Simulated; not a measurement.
# Ir2S2, PBE: a self-consistent calculation at fixed positions

Program: an electronic-structure code (development build), plane waves with its own PAW datasets. The cell is a known structure type with other elements put in, at an estimated volume. It was generated, and needn't be a real material.

## Input

Lengths are in Å, energies in eV and positions fractional. Keys for the starting density, mixing and convergence are left out.

```yaml
crystal:
  lattice:
    - [1.812437, 3.13923, 0.0]
    - [-1.812437, 3.13923, 0.0]
    - [0.0, 0.0, 5.29399]
  atoms:
    - { symbol: Ir, position: [0.0, 0.0, 0.0] }
    - { symbol: Ir, position: [0.0, 0.0, 0.5] }
    - { symbol: S, position: [0.33333, 0.33334, 0.25] }
    - { symbol: S, position: [0.66666, 0.66667, 0.75] }
kpoints:
  mp_grid: { grid: [6, 6, 4], shift: [0.0, 0.0, 0.5] }
magnetization:
  spin_polarized: false
scf:
  occupations: { method: gaussian, width: 0.0527 }
  lower_state_search: "off"
hamiltonian:
  pseudopotentials: { kind: paw }
  xc: pbe
basis:
  ecutwfc: 420
```

## Result

- Free energy: -25673.7551 eV per cell, -6418.4388 eV per atom (its zero depends on the PAW datasets)
- Energy extrapolated to zero smearing: -25673.7545 eV per cell
- Valence electrons: 46
- k-points at the start of the run: 14
- Spin: not polarised

Electrons near each atom are the smooth valence density's integral over a sphere (radii in Å: Ir 1.40, S 1.32). The spheres may overlap, only waves up to 11 Å⁻¹ are summed, and the values aren't ionic charges.

| Atom | Electrons |
|---|---|
| Ir 1 | 16.21 |
| Ir 2 | 16.21 |
| S 3 | 5.63 |
| S 4 | 5.63 |

Long-wave Fourier components of the smooth valence density, as its integral over the cell times exp(-iG·r), in electrons:

| h k l | d, Å | Re | Im |
|---|---|---|---|
| 1 0 0 | 3.139 | 18.0 | 0.00 |
| 0 1 0 | 3.139 | 18.0 | 0.00 |
| 1 1 0 | 3.139 | 18.0 | 0.00 |
| 0 1 1 | 2.700 | -3.59 | 0.00 |
| 0 1 -1 | 2.700 | 3.59 | 0.00 |
| 1 0 1 | 2.700 | -3.59 | 0.00 |
| 1 0 -1 | 2.700 | 3.59 | 0.00 |
| 1 1 1 | 2.700 | 3.59 | 0.00 |
| 1 1 -1 | 2.700 | -3.59 | 0.00 |
| 0 0 2 | 2.647 | 13.6 | 0.00 |
| 1 0 2 | 2.024 | 12.5 | 0.00 |
| 1 0 -2 | 2.024 | 12.5 | 0.00 |
| 0 1 2 | 2.024 | 12.5 | 0.00 |
| 0 1 -2 | 2.024 | 12.5 | 0.00 |

This state isn't known to be the ground state.
